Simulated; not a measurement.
# Pt4Si4Yb2, PBE +U: a self-consistent calculation at fixed positions

Program: an electronic-structure code (development build), plane waves with its own PAW datasets. The cell matches entry 1538211 of the Crystallography Open Database, at 0.997 times its volume per atom.

## Input

Lengths are in Å, energies in eV and positions fractional. Keys for the starting density, mixing and convergence are left out.

```yaml
crystal:
  lattice:
    - [-2.05910047, 2.05910047, 4.94986352]
    - [4.11820093, -4.11820093, 9.89972705]
    - [2.05910047, 2.05910047, -4.94986352]
  atoms:
    - { symbol: Pt, position: [0.75, 0.125, 0.5] }
    - { symbol: Pt, position: [0.75, 0.625, 0.5] }
    - { symbol: Pt, position: [0.25, 0.375, 0.5] }
    - { symbol: Pt, position: [0.25, 0.875, 0.5] }
    - { symbol: Si, position: [0.375, 0.1875, 0.0] }
    - { symbol: Si, position: [0.375, 0.6875, 0.0] }
    - { symbol: Si, position: [0.625, 0.3125, 0.0] }
    - { symbol: Si, position: [0.625, 0.8125, 0.0] }
    - { symbol: Yb, position: [0.0, 0.0, 0.0] }
    - { symbol: Yb, position: [0.0, 0.5, 0.0] }
kpoints:
  mp_grid: { grid: [5, 3, 6], shift: [0.5, 0.5, 0.5] }
magnetization:
  spin_polarized: true
scf:
  occupations: { method: methfessel_paxton, width: 0.106 }
hamiltonian:
  pseudopotentials: { kind: paw }
  xc: pbe
  hubbard:
    projectors: all-electron-ortho-atomic
    sites: [{ species: Yb, l: f, u_eff: 6.72 }]
basis:
  ecutwfc: 420
```

## Result

- Free energy: -80233.0875 eV per cell, -8023.3088 eV per atom (its zero depends on the PAW datasets)
- Energy extrapolated to zero smearing: -80233.0878 eV per cell
- Valence electrons: 136
- k-points at the start of the run: 45
- Spin: collinear, with every site's spin moment under 0.01 μB

Electrons near each atom are the smooth valence density's integral over a sphere (radii in Å: Pt 1.40, Si 1.40, Yb 1.40). The spheres may overlap, only waves up to 11 Å⁻¹ are summed, and the values aren't ionic charges.

| Atom | Electrons |
|---|---|
| Pt 1 | 17.34 |
| Pt 2 | 17.34 |
| Pt 3 | 17.34 |
| Pt 4 | 17.34 |
| Si 5 | 3.93 |
| Si 6 | 3.93 |
| Si 7 | 3.93 |
| Si 8 | 3.93 |
| Yb 9 | 22.17 |
| Yb 10 | 22.17 |

Long-wave Fourier components of the smooth valence density, as its integral over the cell times exp(-iG·r), in electrons:

| h k l | d, Å | Re | Im |
|---|---|---|---|
| 1 2 -1 | 4.950 | -18.1 | 0.00 |
| 0 2 -1 | 3.802 | 32.2 | 0.00 |
| 1 0 0 | 3.802 | 32.2 | 0.00 |
| 0 2 0 | 3.802 | 32.2 | 0.00 |
| 1 0 -1 | 3.802 | 32.2 | 0.00 |
| 0 0 1 | 2.912 | -5.91 | 0.00 |
| 1 -2 0 | 2.912 | -5.91 | 0.00 |
| 1 4 -2 | 2.575 | 31.6 | 0.00 |
| 2 2 -1 | 2.575 | 31.6 | 0.00 |
| 1 4 -1 | 2.575 | 31.6 | 0.00 |
| 2 2 -2 | 2.575 | 31.6 | 0.00 |
| 1 2 0 | 2.510 | 65.1 | 0.00 |
| 0 4 -1 | 2.510 | 65.1 | 0.00 |
| 1 2 -2 | 2.510 | 65.1 | 0.00 |

This state isn't known to be the ground state.
